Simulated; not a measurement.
# CdCrF6, PBEsol with spin-orbit coupling: a self-consistent calculation at fixed positions

Program: an electronic-structure code (development build), plane waves with its own PAW datasets. The cell is strained, with displaced atoms. It was generated, and needn't be a real material.

## Input

Lengths are in Å, energies in eV and positions fractional. Keys for the starting density, mixing and convergence are left out.

```yaml
crystal:
  lattice:
    - [2.666746, 4.554716, -0.047106]
    - [-2.533265, 4.477651, -0.009416]
    - [-0.078896, -3.040576, 4.713494]
  atoms:
    - { symbol: Cd, position: [0.497595, 0.493784, 0.488584] }
    - { symbol: Cr, position: [0.006069, 0.993702, 0.004098], spin: 3, spin_axis: [0.50524, 0.86293, -0.00892] }
    - { symbol: F, position: [0.203671, 0.624568, 0.756086] }
    - { symbol: F, position: [0.918816, 0.221565, 0.773667] }
    - { symbol: F, position: [0.640483, 0.925598, 0.775319] }
    - { symbol: F, position: [0.787363, 0.362365, 0.2231] }
    - { symbol: F, position: [0.077531, 0.777807, 0.224012] }
    - { symbol: F, position: [0.36816, 0.084308, 0.227492] }
kpoints:
  mp_grid: { grid: [4, 4, 4], shift: [0.5, 0.5, 0.5] }
magnetization:
  noncollinear: true
  spin_orbit: true
scf:
  occupations: { method: fermi_dirac }
hamiltonian:
  pseudopotentials: { kind: paw_fr }
  xc: pbesol
basis:
  ecutwfc: 420
```

## Result

- Free energy: -16340.5969 eV per cell, -2042.5746 eV per atom (its zero depends on the PAW datasets)
- Energy extrapolated to zero smearing: -16340.5097 eV per cell
- Valence electrons: 76
- k-points at the start of the run: 64
- Spin: spinor wavefunctions
- Total spin moment of the cell: about (1.0, 1.7, 0.0) μB

Electrons near each atom are the smooth valence density's integral over a sphere (radii in Å: Cd 1.40, Cr 1.40, F 0.96). The spheres may overlap, only waves up to 11 Å⁻¹ are summed, and the values aren't ionic charges. The spin moments are the program's own, under a smooth weight round each atom that overlaps its neighbours', so an atom can show some of a neighbour's spin and they needn't add up to the total.

| Atom | Electrons | Spin moment (x, y, z), μB |
|---|---|---|
| Cd 1 | 18.56 | 0.00, 0.00, 0.00 |
| Cr 2 | 14.82 | 0.90, 1.54, -0.02 |
| F 3 | 6.66 | 0.06, 0.10, 0.00 |
| F 4 | 6.68 | 0.06, 0.10, 0.00 |
| F 5 | 6.68 | 0.07, 0.12, 0.00 |
| F 6 | 6.68 | 0.07, 0.11, 0.00 |
| F 7 | 6.70 | 0.08, 0.14, 0.00 |
| F 8 | 6.69 | 0.07, 0.11, 0.00 |

Long-wave Fourier components of the smooth valence density, as its integral over the cell times exp(-iG·r), in electrons:

| h k l | d, Å | Re | Im |
|---|---|---|---|
| 0 0 1 | 4.694 | 0.04 | -1.35 |
| 1 0 0 | 4.317 | 0.94 | -0.20 |
| 1 1 -1 | 4.314 | 0.27 | 0.42 |
| 0 1 0 | 4.249 | -0.41 | -0.90 |
| 1 0 -1 | 3.863 | 29.5 | -0.70 |
| 1 1 0 | 3.779 | 28.0 | 2.04 |
| 0 1 -1 | 3.750 | 29.1 | -0.12 |
| 1 1 -2 | 2.793 | 19.5 | -0.86 |
| 0 1 1 | 2.769 | 19.8 | 0.87 |
| 1 0 1 | 2.762 | 19.2 | 1.77 |
| 2 1 -1 | 2.639 | 7.53 | 0.46 |
| 1 -1 0 | 2.599 | 6.27 | -0.85 |
| 1 2 -1 | 2.572 | 6.20 | 0.84 |
| 1 0 -2 | 2.417 | -6.29 | 1.97 |

This state isn't known to be the ground state.
